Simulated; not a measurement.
# TlS2Be, BLYP: a self-consistent calculation at fixed positions

Program: an electronic-structure code (development build), plane waves with its own PAW datasets. The cell is a known structure type with other elements put in, at an estimated volume. It was generated, and needn't be a real material.

## Input

Lengths are in Å, energies in eV and positions fractional. Keys for the starting density, mixing and convergence are left out.

```yaml
crystal:
  lattice:
    - [3.471642, 0.0, 0.0]
    - [-1.735821, 3.006532, 0.0]
    - [-1.735821, 1.002174, 7.169628]
  atoms:
    - { symbol: Tl, position: [0.1667, 0.8333, 0.5001] }
    - { symbol: S, position: [0.39, 0.61, 0.17] }
    - { symbol: Be, position: [0.0, 0.0, 0.0] }
    - { symbol: S, position: [0.61, 0.39, 0.83] }
kpoints:
  mp_grid: { grid: [6, 6, 3], shift: [0.0, 0.0, 0.0] }
magnetization:
  spin_polarized: false
scf:
  occupations: { method: fermi_dirac, width: 0.0256 }
  lower_state_search: "off"
hamiltonian:
  pseudopotentials: { kind: paw }
  xc: blyp
basis:
  ecutwfc: 420
```

## Result

- Free energy: -13379.0217 eV per cell, -3344.7554 eV per atom (its zero depends on the PAW datasets)
- Energy extrapolated to zero smearing: -13379.0187 eV per cell
- Valence electrons: 27
- k-points at the start of the run: 34
- Spin: not polarised

Electrons near each atom are the smooth valence density's integral over a sphere (radii in Å: Tl 1.40, S 1.32, Be 1.31). The spheres may overlap, only waves up to 11 Å⁻¹ are summed, and the values aren't ionic charges.

| Atom | Electrons |
|---|---|
| Tl 1 | 11.22 |
| S 2 | 5.27 |
| Be 3 | 1.83 |
| S 4 | 5.27 |

Long-wave Fourier components of the smooth valence density, as its integral over the cell times exp(-iG·r), in electrons:

| h k l | d, Å | Re | Im |
|---|---|---|---|
| 0 0 1 | 7.170 | -4.76 | 0.01 |
| 0 0 2 | 3.585 | 5.16 | -0.01 |
| 0 1 0 | 2.978 | -0.11 | 5.95 |
| 1 0 0 | 2.978 | -0.11 | -5.95 |
| 1 -1 -1 | 2.978 | -0.11 | 5.95 |
| 0 1 1 | 2.896 | -1.93 | -5.77 |
| 1 0 -1 | 2.896 | -1.93 | 5.77 |
| 1 -1 0 | 2.896 | -1.93 | -5.77 |
| 0 1 -1 | 2.624 | -6.38 | -5.14 |
| 1 0 1 | 2.624 | -6.38 | 5.14 |
| 1 -1 -2 | 2.624 | -6.39 | -5.14 |
| 0 1 2 | 2.464 | 6.21 | 4.71 |
| 1 0 -2 | 2.464 | 6.21 | -4.71 |
| 1 -1 1 | 2.464 | 6.20 | 4.71 |

This state isn't known to be the ground state.
